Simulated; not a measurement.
# Ba2Nb6, PBE +U: a self-consistent calculation at fixed positions

Program: an electronic-structure code (development build), plane waves with its own PAW datasets. The cell is a known structure type with other elements put in, at an estimated volume. It was generated, and needn't be a real material.

## Input

Lengths are in Å, energies in eV and positions fractional. Keys for the starting density, mixing and convergence are left out.

```yaml
crystal:
  lattice:
    - [5.33220713, 0.0, 0.0]
    - [0.0, 5.33220713, 0.0]
    - [0.0, 0.0, 5.33220713]
  atoms:
    - { symbol: Ba, position: [0.0, 0.0, 0.0] }
    - { symbol: Ba, position: [0.5, 0.5, 0.5] }
    - { symbol: Nb, position: [0.25, 0.0, 0.5], spin: 1, spin_axis: [0.0, 0.0, 1.0] }
    - { symbol: Nb, position: [0.5, 0.75, 0.0], spin: -1, spin_axis: [0.0, 0.0, 1.0] }
    - { symbol: Nb, position: [0.75, 0.0, 0.5], spin: 1, spin_axis: [0.0, 0.0, 1.0] }
    - { symbol: Nb, position: [0.5, 0.25, 0.0], spin: -1, spin_axis: [0.0, 0.0, 1.0] }
    - { symbol: Nb, position: [0.0, 0.5, 0.75], spin: 1, spin_axis: [0.0, 0.0, 1.0] }
    - { symbol: Nb, position: [0.0, 0.5, 0.25], spin: -1, spin_axis: [0.0, 0.0, 1.0] }
kpoints:
  mp_grid: { grid: [4, 4, 4], shift: [0.0, 0.0, 0.0] }
magnetization:
  noncollinear: true
  spin_orbit: false
scf:
  occupations: { method: gaussian, width: 0.0662 }
hamiltonian:
  pseudopotentials: { kind: paw }
  xc: pbe
  hubbard:
    projectors: all-electron-ortho-atomic
    sites: [{ species: Nb, l: d, u_eff: 2.1 }]
basis:
  ecutwfc: 420
```

## Result

- Free energy: -39188.3726 eV per cell, -4898.5466 eV per atom (its zero depends on the PAW datasets)
- Energy extrapolated to zero smearing: -39188.3706 eV per cell
- Valence electrons: 98
- k-points at the start of the run: 19
- Spin: spinor wavefunctions, with every site's spin moment under 0.01 μB

Electrons near each atom are the smooth valence density's integral over a sphere (radii in Å: Ba 1.40, Nb 1.40). The spheres may overlap, only waves up to 11 Å⁻¹ are summed, and the values aren't ionic charges.

| Atom | Electrons |
|---|---|
| Ba 1 | 7.92 |
| Ba 2 | 7.92 |
| Nb 3 | 11.53 |
| Nb 4 | 11.53 |
| Nb 5 | 11.53 |
| Nb 6 | 11.53 |
| Nb 7 | 11.53 |
| Nb 8 | 11.53 |

Eigenvalues of the Hubbard occupation matrices (spin and orbital together):

- Nb 3 4d: 0.43 0.43 0.43 0.43 0.44 0.44 0.50 0.50 0.55 0.55
- Nb 4 4d: 0.43 0.43 0.43 0.43 0.44 0.44 0.50 0.50 0.55 0.55
- Nb 5 4d: 0.43 0.43 0.43 0.43 0.44 0.44 0.50 0.50 0.55 0.55
- Nb 6 4d: 0.43 0.43 0.43 0.43 0.44 0.44 0.50 0.50 0.55 0.55
- Nb 7 4d: 0.43 0.43 0.43 0.43 0.44 0.44 0.50 0.50 0.55 0.55
- Nb 8 4d: 0.43 0.43 0.43 0.43 0.44 0.44 0.50 0.50 0.55 0.55

Long-wave Fourier components of the smooth valence density, as its integral over the cell times exp(-iG·r), in electrons:

| h k l | d, Å | Re | Im |
|---|---|---|---|
| 0 1 1 | 3.770 | -7.12 | 0.00 |
| 0 1 -1 | 3.770 | -7.12 | 0.00 |
| 1 0 1 | 3.770 | -7.12 | 0.00 |
| 1 0 -1 | 3.770 | -7.12 | 0.00 |
| 1 1 0 | 3.770 | -7.12 | 0.00 |
| 1 -1 0 | 3.770 | -7.12 | 0.00 |
| 0 0 2 | 2.666 | 17.1 | 0.00 |
| 0 2 0 | 2.666 | 17.1 | 0.00 |
| 2 0 0 | 2.666 | 17.1 | 0.00 |
| 0 1 2 | 2.385 | 19.9 | 0.00 |
| 0 1 -2 | 2.385 | 19.9 | 0.00 |
| 0 2 1 | 2.385 | -19.9 | 0.00 |
| 0 2 -1 | 2.385 | -19.9 | 0.00 |
| 1 0 2 | 2.385 | -19.9 | 0.00 |

This state isn't known to be the ground state.
